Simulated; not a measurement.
# Ca2S2O8, a composed functional: a self-consistent calculation at fixed positions

Program: an electronic-structure code (development build), plane waves with its own PAW datasets. The cell matches entry 9017826 of the Crystallography Open Database, at 0.960 times its volume per atom.

## Input

Lengths are in Å, energies in eV and positions fractional. Keys for the starting density, mixing and convergence are left out.

```yaml
crystal:
  lattice:
    - [-3.07301932, 0.0, 3.43803285]
    - [0.0, -6.88593094, 0.0]
    - [3.07301932, 0.0, 3.43803285]
  atoms:
    - { symbol: Ca, position: [0.654, 0.25, 0.346] }
    - { symbol: Ca, position: [0.346, 0.75, 0.654] }
    - { symbol: S, position: [0.846, 0.75, 0.154] }
    - { symbol: S, position: [0.154, 0.25, 0.846] }
    - { symbol: O, position: [0.704, 0.92, 0.296] }
    - { symbol: O, position: [0.296, 0.08, 0.704] }
    - { symbol: O, position: [0.704, 0.58, 0.296] }
    - { symbol: O, position: [0.296, 0.42, 0.704] }
    - { symbol: O, position: [0.153, 0.75, 0.193] }
    - { symbol: O, position: [0.193, 0.25, 0.153] }
    - { symbol: O, position: [0.807, 0.75, 0.847] }
    - { symbol: O, position: [0.847, 0.25, 0.807] }
kpoints:
  mp_grid: { grid: [4, 3, 4], shift: [0.0, 0.5, 0.0] }
magnetization:
  spin_polarized: false
scf:
  occupations: { method: gaussian, width: 0.0242 }
  lower_state_search: "off"
hamiltonian:
  pseudopotentials: { kind: paw }
  xc: { exchange: { rpw86: 0.87, b88: 0.13 }, correlation: pbesol }
basis:
  ecutwfc: 420
```

## Result

- Free energy: -10105.9970 eV per cell, -842.1664 eV per atom (its zero depends on the PAW datasets)
- Energy extrapolated to zero smearing: -10105.9970 eV per cell
- Valence electrons: 80
- k-points at the start of the run: 14
- Spin: not polarised

Electrons near each atom are the smooth valence density's integral over a sphere (radii in Å: Ca 1.40, S 1.32, O 0.95). The spheres may overlap, only waves up to 11 Å⁻¹ are summed, and the values aren't ionic charges.

| Atom | Electrons |
|---|---|
| Ca 1 | 8.52 |
| Ca 2 | 8.52 |
| S 3 | 10.71 |
| S 4 | 10.71 |
| O 5 | 6.02 |
| O 6 | 6.02 |
| O 7 | 6.02 |
| O 8 | 6.02 |
| O 9 | 6.02 |
| O 10 | 6.02 |
| O 11 | 6.02 |
| O 12 | 6.02 |

Long-wave Fourier components of the smooth valence density, as its integral over the cell times exp(-iG·r), in electrons:

| h k l | d, Å | Re | Im |
|---|---|---|---|
| 0 0 1 | 4.582 | -0.32 | 0.00 |
| 1 0 0 | 4.582 | -0.32 | 0.00 |
| 0 1 1 | 3.815 | 4.75 | 0.00 |
| 0 1 -1 | 3.815 | -4.75 | 0.00 |
| 1 1 0 | 3.815 | -4.75 | 0.00 |
| 1 -1 0 | 3.815 | 4.75 | 0.00 |
| 0 2 0 | 3.443 | -26.8 | 0.00 |
| 1 0 1 | 3.438 | 26.3 | 0.00 |
| 1 0 -1 | 3.073 | -3.33 | 0.00 |
| 1 1 -1 | 2.806 | -13.3 | 0.00 |
| 1 -1 -1 | 2.806 | 13.3 | 0.00 |
| 0 2 1 | 2.753 | -6.70 | 0.00 |
| 0 2 -1 | 2.753 | -6.70 | 0.00 |
| 1 2 0 | 2.753 | -6.70 | 0.00 |

This state isn't known to be the ground state.
